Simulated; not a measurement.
# SeY, a composed functional: a self-consistent calculation at fixed positions

Program: an electronic-structure code (development build), plane waves with its own PAW datasets. The cell is a known structure type with other elements put in, at an estimated volume. It was generated, and needn't be a real material.

## Input

Lengths are in Å, energies in eV and positions fractional. Keys for the starting density, mixing and convergence are left out.

```yaml
crystal:
  lattice:
    - [0.0, 2.853357, 2.853357]
    - [2.853357, 0.0, 2.853357]
    - [2.853357, 2.853357, 0.0]
  atoms:
    - { symbol: Se, position: [0.5, 0.5, 0.5] }
    - { symbol: "Y", position: [0.0, 0.0, 0.0] }
kpoints:
  mp_grid: { grid: [6, 6, 6], shift: [0.0, 0.0, 0.0] }
magnetization:
  spin_polarized: false
scf:
  occupations: { method: gaussian, width: 0.2366 }
  lower_state_search: "off"
hamiltonian:
  pseudopotentials: { kind: paw }
  xc: { exchange: r2scan, correlation: pbe }
basis:
  ecutwfc: 500
```

## Result

- Free energy: -9341.1413 eV per cell, -4670.5706 eV per atom (its zero depends on the PAW datasets)
- Energy extrapolated to zero smearing: -9341.1342 eV per cell
- Valence electrons: 27
- k-points at the start of the run: 16
- Spin: not polarised

Electrons near each atom are the smooth valence density's integral over a sphere (radii in Å: Se 1.40, Y 1.40). The spheres may overlap, only waves up to 11 Å⁻¹ are summed, and the values aren't ionic charges.

| Atom | Electrons |
|---|---|
| Se 1 | 15.32 |
| Y 2 | 8.84 |

Long-wave Fourier components of the smooth valence density, as its integral over the cell times exp(-iG·r), in electrons:

| h k l | d, Å | Re | Im |
|---|---|---|---|
| 0 1 0 | 3.295 | -5.81 | 0.00 |
| 1 0 0 | 3.295 | -5.81 | 0.00 |
| 1 1 1 | 3.295 | -5.81 | 0.00 |
| 0 0 1 | 3.295 | -5.81 | 0.00 |
| 0 1 1 | 2.853 | 15.5 | 0.00 |
| 1 0 1 | 2.853 | 15.5 | 0.00 |
| 1 1 0 | 2.853 | 15.5 | 0.00 |
| 1 1 2 | 2.018 | 10.7 | 0.00 |
| 1 2 1 | 2.018 | 10.7 | 0.00 |
| 1 -1 0 | 2.018 | 10.7 | 0.00 |
| 2 1 1 | 2.018 | 10.7 | 0.00 |
| 0 1 -1 | 2.018 | 10.7 | 0.00 |
| 1 0 -1 | 2.018 | 10.7 | 0.00 |
| 1 2 2 | 1.721 | -4.56 | 0.00 |

This state isn't known to be the ground state.
